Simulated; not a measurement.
# Mg2La2O2, HSE06: a self-consistent calculation at fixed positions

Program: an electronic-structure code (development build), plane waves with its own PAW datasets. The cell is a known structure type with other elements put in, then strained and with its atoms displaced. It was generated, and needn't be a real material.

## Input

Lengths are in Å, energies in eV and positions fractional. Keys for the starting density, mixing and convergence are left out.

```yaml
crystal:
  lattice:
    - [3.867404, 0.029103, -0.083449]
    - [0.029103, 3.96397, -0.047164]
    - [-0.156019, -0.088179, 7.278382]
  atoms:
    - { symbol: Mg, position: [0.995623, 0.458276, 0.622394] }
    - { symbol: Mg, position: [0.484181, 0.966416, 0.365402] }
    - { symbol: La, position: [0.010567, 0.486477, 0.154806] }
    - { symbol: La, position: [0.463767, 0.008505, 0.831528] }
    - { symbol: O, position: [0.9876, 0.978145, 0.008222] }
    - { symbol: O, position: [0.502986, 0.50412, 0.012592] }
kpoints:
  mp_grid: { grid: [3, 3, 2], shift: [0, 0, 0] }
magnetization:
  spin_polarized: false
scf:
  occupations: { method: fermi_dirac }
hamiltonian:
  pseudopotentials: { kind: paw }
  xc: hse06
basis:
  ecutwfc: 420
```

## Result

The hybrid ran on the mesh above. Its free energy and density were then corrected to a 5×5×3 mesh, by adding the change that a PBE run showed between the two meshes.

- Free energy: -17495.1583 eV per cell, -2915.8597 eV per atom (its zero depends on the PAW datasets)
- Valence electrons: 54
- k-points at the start of the run: 10
- Spin: not polarised

Electrons near each atom are the smooth valence density's integral over a sphere (radii in Å: Mg 1.40, La 1.40, O 0.95). The spheres may overlap, only waves up to 11 Å⁻¹ are summed, and the values aren't ionic charges.

| Atom | Electrons |
|---|---|
| Mg 1 | 9.03 |
| Mg 2 | 8.98 |
| La 3 | 8.60 |
| La 4 | 8.39 |
| O 5 | 5.82 |
| O 6 | 5.83 |

Long-wave Fourier components of the smooth valence density, as its integral over the cell times exp(-iG·r), in electrons:

| h k l | d, Å | Re | Im |
|---|---|---|---|
| 0 0 1 | 7.272 | 8.20 | -0.82 |
| 0 1 0 | 3.963 | -0.05 | -0.39 |
| 1 0 0 | 3.864 | 0.27 | -1.75 |
| 0 0 2 | 3.636 | 4.67 | -1.77 |
| 0 1 -1 | 3.515 | -2.58 | 2.67 |
| 1 0 -1 | 3.475 | -0.01 | -2.48 |
| 0 1 1 | 3.446 | 2.37 | -1.24 |
| 1 0 1 | 3.354 | 0.01 | 2.95 |
| 1 1 0 | 2.786 | -11.4 | -3.96 |
| 1 -1 0 | 2.747 | -11.4 | 1.69 |
| 0 1 -2 | 2.711 | 1.73 | -18.7 |
| 1 0 -2 | 2.706 | 0.12 | 20.1 |
| 0 1 2 | 2.648 | -4.59 | 19.6 |
| 1 1 -1 | 2.644 | 13.3 | 3.43 |

This state isn't known to be the ground state.
